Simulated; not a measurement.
# Nd2Pd2P2, PBE +U: a self-consistent calculation at fixed positions

Program: an electronic-structure code (development build), plane waves with its own PAW datasets. The cell matches entry 8103183 of the Crystallography Open Database, at 0.993 times its volume per atom.

## Input

Lengths are in Å, energies in eV and positions fractional. Keys for the starting density, mixing and convergence are left out.

```yaml
crystal:
  lattice:
    - [4.19601994, 0.0, 0.0]
    - [-2.09800997, 3.63385702, 0.0]
    - [0.0, 0.0, 7.63484084]
  atoms:
    - { symbol: Nd, position: [0.0, 0.0, 0.5], spin: 3.0 }
    - { symbol: Nd, position: [0.0, 0.0, 0.0], spin: 3.0 }
    - { symbol: Pd, position: [0.6667, 0.3333, 0.75], spin: 1.0 }
    - { symbol: Pd, position: [0.3334, 0.6667, 0.25], spin: 1.0 }
    - { symbol: P, position: [0.3333, 0.6667, 0.75] }
    - { symbol: P, position: [0.6666, 0.3333, 0.25] }
kpoints:
  mp_grid: { grid: [5, 5, 3], shift: [0.0, 0.0, 0.0] }
magnetization:
  spin_polarized: true
scf:
  occupations: { method: fermi_dirac, width: 0.0154 }
hamiltonian:
  pseudopotentials: { kind: paw }
  xc: pbe
  hubbard:
    projectors: all-electron-ortho-atomic
    sites: [{ species: Nd, l: f, u_eff: 2.35 }]
basis:
  ecutwfc: 420
```

## Result

- Free energy: -30125.6232 eV per cell, -5020.9372 eV per atom (its zero depends on the PAW datasets)
- Energy extrapolated to zero smearing: -30125.6223 eV per cell
- Valence electrons: 74
- k-points at the start of the run: 18
- Spin: collinear
- Total spin moment of the cell: about 6.2 μB

Electrons near each atom are the smooth valence density's integral over a sphere (radii in Å: Nd 1.40, Pd 1.40, P 1.39). The spheres may overlap, only waves up to 11 Å⁻¹ are summed, and the values aren't ionic charges. The spin moments are the program's own, from other spheres that don't overlap.

| Atom | Electrons | Spin moment, μB |
|---|---|---|
| Nd 1 | 11.53 | 3.08 |
| Nd 2 | 11.53 | 3.08 |
| Pd 3 | 17.58 | -0.05 |
| Pd 4 | 17.58 | -0.05 |
| P 5 | 4.82 | -0.04 |
| P 6 | 4.82 | -0.04 |

Long-wave Fourier components of the smooth valence density, as its integral over the cell times exp(-iG·r), in electrons:

| h k l | d, Å | Re | Im |
|---|---|---|---|
| 0 0 2 | 3.817 | -15.8 | 0.00 |
| 1 0 0 | 3.634 | 0.25 | 0.00 |
| 1 -1 0 | 3.634 | 0.25 | 0.00 |
| 0 1 0 | 3.634 | 0.26 | 0.00 |
| 1 0 1 | 3.281 | -17.8 | 0.01 |
| 1 0 -1 | 3.281 | 17.8 | -0.01 |
| 1 -1 1 | 3.281 | 17.8 | -0.01 |
| 1 -1 -1 | 3.281 | -17.8 | 0.01 |
| 0 1 1 | 3.281 | 17.8 | 0.00 |
| 0 1 -1 | 3.281 | -17.8 | 0.00 |
| 1 0 2 | 2.632 | 22.5 | 0.00 |
| 1 0 -2 | 2.632 | 22.5 | 0.00 |
| 1 -1 2 | 2.632 | 22.5 | 0.00 |
| 1 -1 -2 | 2.632 | 22.5 | 0.00 |

This state isn't known to be the ground state. An open f shell has many self-consistent states, and a run often ends in a higher one.
